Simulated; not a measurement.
# V2Na2F4O4, a composed functional: a self-consistent calculation at fixed positions

Program: an electronic-structure code (development build), plane waves with its own PAW datasets. The cell is strained, with displaced atoms. It was generated, and needn't be a real material.

## Input

Lengths are in Å, energies in eV and positions fractional. Keys for the starting density, mixing and convergence are left out.

```yaml
crystal:
  lattice:
    - [6.37313501, -0.14294094, -0.12194496]
    - [-0.08135671, 3.84103707, 0.04689934]
    - [-2.63557926, 0.1434935, 6.71752957]
  atoms:
    - { symbol: V, position: [0.35973823, 0.2561834, 0.2859139] }
    - { symbol: V, position: [0.64091113, 0.75175371, 0.72213507] }
    - { symbol: Na, position: [0.11949843, 0.25900158, 0.70521392] }
    - { symbol: Na, position: [0.87662192, 0.76063252, 0.29124515] }
    - { symbol: F, position: [0.12446623, 0.24649627, 0.36919445] }
    - { symbol: F, position: [0.85809444, 0.74429956, 0.62066599] }
    - { symbol: F, position: [0.62998009, 0.24910291, 0.25207083] }
    - { symbol: F, position: [0.36012709, 0.75633039, 0.74439976] }
    - { symbol: O, position: [0.60529077, 0.24212137, 0.65538047] }
    - { symbol: O, position: [0.4193664, 0.77104254, 0.37668427] }
    - { symbol: O, position: [0.20772896, 0.22149156, 0.06764801] }
    - { symbol: O, position: [0.78166092, 0.74734475, 0.94518492] }
kpoints:
  mp_grid: { grid: [3, 5, 3], shift: [0.5, 0.0, 0.5] }
magnetization:
  spin_polarized: false
scf:
  occupations: { method: fermi_dirac }
  lower_state_search: "off"
hamiltonian:
  pseudopotentials: { kind: paw }
  xc: { exchange: slater, correlation: vwn5 }
basis:
  ecutwfc: 420
```

## Result

- Free energy: -14059.6028 eV per cell, -1171.6336 eV per atom (its zero depends on the PAW datasets)
- Energy extrapolated to zero smearing: -14059.6026 eV per cell
- Valence electrons: 96
- k-points at the start of the run: 23
- Spin: not polarised

Electrons near each atom are the smooth valence density's integral over a sphere (radii in Å: V 1.40, Na 1.40, F 0.96, O 0.95). The spheres may overlap, only waves up to 11 Å⁻¹ are summed, and the values aren't ionic charges.

| Atom | Electrons |
|---|---|
| V 1 | 14.50 |
| V 2 | 14.59 |
| Na 3 | 8.25 |
| Na 4 | 8.28 |
| F 5 | 6.73 |
| F 6 | 6.73 |
| F 7 | 6.70 |
| F 8 | 6.69 |
| O 9 | 5.59 |
| O 10 | 5.57 |
| O 11 | 5.82 |
| O 12 | 5.81 |

Long-wave Fourier components of the smooth valence density, as its integral over the cell times exp(-iG·r), in electrons:

| h k l | d, Å | Re | Im |
|---|---|---|---|
| 0 0 1 | 6.665 | -15.4 | 0.09 |
| 1 0 0 | 5.886 | -9.26 | 1.22 |
| 1 0 -1 | 5.600 | 13.9 | 1.01 |
| 0 1 0 | 3.837 | 1.77 | 0.05 |
| 1 0 1 | 3.756 | -8.12 | -0.35 |
| 1 0 -2 | 3.537 | 5.09 | 0.91 |
| 0 1 1 | 3.361 | -19.5 | -1.37 |
| 0 0 2 | 3.332 | -34.4 | 0.09 |
| 0 1 -1 | 3.292 | 19.6 | 0.76 |
| 1 -1 0 | 3.262 | 25.8 | 0.42 |
| 1 -1 -1 | 3.242 | 17.0 | 0.85 |
| 2 0 -1 | 3.178 | -23.7 | 0.61 |
| 1 1 0 | 3.170 | -26.5 | -1.44 |
| 1 1 -1 | 3.094 | -14.9 | -0.27 |

This state isn't known to be the ground state.
